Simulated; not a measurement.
# Sn2Lu2Pt2, a composed functional: a self-consistent calculation at fixed positions

Program: an electronic-structure code (development build), plane waves with its own PAW datasets. The cell is a known structure type with other elements put in, at an estimated volume. It was generated, and needn't be a real material.

## Input

Lengths are in Å, energies in eV and positions fractional. Keys for the starting density, mixing and convergence are left out.

```yaml
crystal:
  lattice:
    - [4.547764, 0.0, 0.0]
    - [-2.273882, 3.938482, 0.0]
    - [0.0, 0.0, 7.095886]
  atoms:
    - { symbol: Sn, position: [0.3333, 0.6667, 0.279] }
    - { symbol: Sn, position: [0.6666, 0.3333, 0.779] }
    - { symbol: Lu, position: [0.0, 0.0, 0.0] }
    - { symbol: Lu, position: [0.0, 0.0, 0.5] }
    - { symbol: Pt, position: [0.3333, 0.6667, 0.685] }
    - { symbol: Pt, position: [0.6666, 0.3333, 0.185] }
kpoints:
  mp_grid: { grid: [5, 5, 3], shift: [0.0, 0.0, 0.0] }
magnetization:
  spin_polarized: false
scf:
  occupations: { method: fermi_dirac }
  lower_state_search: "off"
hamiltonian:
  pseudopotentials: { kind: paw }
  xc: { exchange: { slater: 0.47, b88: 0.53 }, correlation: pbe }
basis:
  ecutwfc: 420
```

## Result

- Free energy: -65826.7613 eV per cell, -10971.1269 eV per atom (its zero depends on the PAW datasets)
- Energy extrapolated to zero smearing: -65826.7151 eV per cell
- Valence electrons: 114
- k-points at the start of the run: 24
- Spin: not polarised

Electrons near each atom are the smooth valence density's integral over a sphere (radii in Å: Sn 1.40, Lu 1.40, Pt 1.40). The spheres may overlap, only waves up to 11 Å⁻¹ are summed, and the values aren't ionic charges.

| Atom | Electrons |
|---|---|
| Sn 1 | 12.48 |
| Sn 2 | 12.48 |
| Lu 3 | 22.88 |
| Lu 4 | 22.88 |
| Pt 5 | 17.06 |
| Pt 6 | 17.06 |

Long-wave Fourier components of the smooth valence density, as the integral over the cell of the density times exp(-iG·r), in electrons:

| h k l | d, Å | Re | Im |
|---|---|---|---|
| 0 1 0 | 3.938 | 15.9 | 0.00 |
| 1 0 0 | 3.938 | 15.9 | -0.01 |
| 1 -1 0 | 3.938 | 15.9 | -0.01 |
| 0 0 2 | 3.548 | 3.12 | -11.6 |
| 0 1 1 | 3.444 | -3.89 | -11.3 |
| 0 1 -1 | 3.444 | 3.89 | -11.3 |
| 1 0 1 | 3.444 | 3.88 | 11.3 |
| 1 0 -1 | 3.444 | -3.89 | 11.3 |
| 1 -1 1 | 3.444 | -3.88 | -11.3 |
| 1 -1 -1 | 3.444 | 3.89 | -11.3 |
| 0 1 2 | 2.636 | 44.8 | 4.28 |
| 0 1 -2 | 2.636 | 44.8 | -4.28 |
| 1 0 2 | 2.636 | 44.8 | 4.28 |
| 1 0 -2 | 2.636 | 44.8 | -4.27 |

This state isn't known to be the ground state.
